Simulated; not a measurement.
# Sb5Se8Tl, r2SCAN: a self-consistent calculation at fixed positions

Program: an electronic-structure code (development build), plane waves with its own PAW datasets. The cell is a known structure type with other elements put in, at an estimated volume. It was generated, and needn't be a real material.

## Input

Lengths are in Å, energies in eV and positions fractional. Keys for the starting density, mixing and convergence are left out.

```yaml
crystal:
  lattice:
    - [0.0, 3.77828, 0.0]
    - [10.004986, -1.88914, 0.0]
    - [2.353248, 0.0, -9.417355]
  atoms:
    - { symbol: Sb, position: [0.5, 0.0, 0.5] }
    - { symbol: Se, position: [0.2583, 0.5166, 0.6582] }
    - { symbol: Se, position: [0.7417, 0.4834, 0.3418] }
    - { symbol: Se, position: [0.5849, 0.1698, 0.6849] }
    - { symbol: Se, position: [0.4151, 0.8302, 0.3151] }
    - { symbol: Sb, position: [0.149, 0.298, 0.5045] }
    - { symbol: Sb, position: [0.851, 0.702, 0.4955] }
    - { symbol: Tl, position: [0.0, 0.0, 0.0] }
    - { symbol: Se, position: [0.6595, 0.319, 0.9979] }
    - { symbol: Se, position: [0.3405, 0.681, 0.0021] }
    - { symbol: Sb, position: [0.79, 0.58, 0.8521] }
    - { symbol: Sb, position: [0.21, 0.42, 0.1479] }
    - { symbol: Se, position: [0.9278, 0.8556, 0.6822] }
    - { symbol: Se, position: [0.0722, 0.1444, 0.3178] }
kpoints:
  mp_grid: { grid: [5, 2, 2], shift: [0.5, 0.5, 0.5] }
magnetization:
  spin_polarized: false
scf:
  occupations: { method: fermi_dirac }
  lower_state_search: "off"
hamiltonian:
  pseudopotentials: { kind: paw }
  xc: r2scan
basis:
  ecutwfc: 500
```

## Result

- Free energy: -87780.3675 eV per cell, -6270.0263 eV per atom (its zero depends on the PAW datasets)
- Energy extrapolated to zero smearing: -87780.3259 eV per cell
- Valence electrons: 216
- k-points at the start of the run: 10
- Spin: not polarised

Electrons near each atom are the smooth valence density's integral over a sphere (radii in Å: Sb 1.40, Se 1.40, Tl 1.40). The spheres may overlap, only waves up to 11 Å⁻¹ are summed, and the values aren't ionic charges.

| Atom | Electrons |
|---|---|
| Sb 1 | 13.07 |
| Se 2 | 15.08 |
| Se 3 | 15.08 |
| Se 4 | 15.07 |
| Se 5 | 15.07 |
| Sb 6 | 13.06 |
| Sb 7 | 13.06 |
| Tl 8 | 11.12 |
| Se 9 | 15.05 |
| Se 10 | 15.05 |
| Sb 11 | 13.05 |
| Sb 12 | 13.05 |
| Se 13 | 15.13 |
| Se 14 | 15.13 |

Long-wave Fourier components of the smooth valence density, as its integral over the cell times exp(-iG·r), in electrons:

| h k l | d, Å | Re | Im |
|---|---|---|---|
| 0 1 0 | 9.707 | -16.6 | 0.00 |
| 0 0 1 | 9.417 | -24.1 | 0.00 |
| 0 1 1 | 7.765 | -27.2 | 0.00 |
| 0 1 -1 | 6.064 | -8.27 | 0.00 |
| 0 2 0 | 4.853 | 2.74 | 0.00 |
| 0 2 1 | 4.816 | 18.2 | 0.00 |
| 0 0 2 | 4.709 | 17.5 | 0.00 |
| 0 1 2 | 4.708 | -10.1 | 0.00 |
| 0 2 -1 | 3.942 | -15.0 | 0.00 |
| 0 1 -2 | 3.883 | 8.30 | 0.00 |
| 0 2 2 | 3.882 | 0.88 | 0.00 |
| 1 0 0 | 3.709 | 1.64 | 0.00 |
| 1 -1 0 | 3.709 | 1.64 | 0.00 |
| 1 0 1 | 3.507 | -19.6 | 0.00 |

This state isn't known to be the ground state.
